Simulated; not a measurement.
# ZnCl2, PBE: a self-consistent calculation at fixed positions

Program: an electronic-structure code (development build), plane waves with its own PAW datasets. The cell is a known structure type with other elements put in, at an estimated volume. It was generated, and needn't be a real material.

## Input

Lengths are in Å, energies in eV and positions fractional. Keys for the starting density, mixing and convergence are left out.

```yaml
crystal:
  lattice:
    - [3.767535, 0.0, 0.0]
    - [-1.883767, 3.262781, 0.0]
    - [0.0, -2.175184, 6.000501]
  atoms:
    - { symbol: Zn, position: [0.0, 0.0, 0.0] }
    - { symbol: Cl, position: [0.25, 0.5, 0.75] }
    - { symbol: Cl, position: [0.75, 0.5, 0.25] }
kpoints:
  mp_grid: { grid: [6, 6, 3], shift: [0.0, 0.5, 0.5] }
magnetization:
  spin_polarized: false
scf:
  occupations: { method: fermi_dirac, width: 0.0765 }
  lower_state_search: "off"
hamiltonian:
  pseudopotentials: { kind: paw }
  xc: pbe
basis:
  ecutwfc: 420
```

## Result

- Free energy: -5480.9623 eV per cell, -1826.9874 eV per atom (its zero depends on the PAW datasets)
- Energy extrapolated to zero smearing: -5480.9623 eV per cell
- Valence electrons: 26
- k-points at the start of the run: 33
- Spin: not polarised

Electrons near each atom are the smooth valence density's integral over a sphere (radii in Å: Zn 1.40, Cl 1.28). The spheres may overlap, only waves up to 11 Å⁻¹ are summed, and the values aren't ionic charges.

| Atom | Electrons |
|---|---|
| Zn 1 | 10.81 |
| Cl 2 | 6.14 |
| Cl 3 | 6.14 |

Long-wave Fourier components of the smooth valence density, as the integral over the cell of the density times exp(-iG·r), in electrons:

| h k l | d, Å | Re | Im |
|---|---|---|---|
| 0 0 1 | 6.000 | 10.6 | 0.00 |
| 1 0 0 | 3.211 | 8.60 | 0.00 |
| 1 -1 0 | 3.211 | 8.60 | 0.00 |
| 0 1 -1 | 3.211 | 8.60 | 0.00 |
| 1 0 -1 | 3.067 | 1.23 | 0.00 |
| 1 -1 1 | 3.067 | 1.23 | 0.00 |
| 0 1 0 | 3.067 | 1.23 | 0.00 |
| 0 0 2 | 3.000 | 1.41 | 0.00 |
| 1 -1 -1 | 2.642 | 13.5 | 0.00 |
| 0 1 -2 | 2.642 | 13.5 | 0.00 |
| 1 0 1 | 2.642 | 13.5 | 0.00 |
| 1 0 -2 | 2.418 | 7.28 | 0.00 |
| 1 -1 2 | 2.418 | 7.28 | 0.00 |
| 0 1 1 | 2.418 | 7.28 | 0.00 |

This state isn't known to be the ground state.
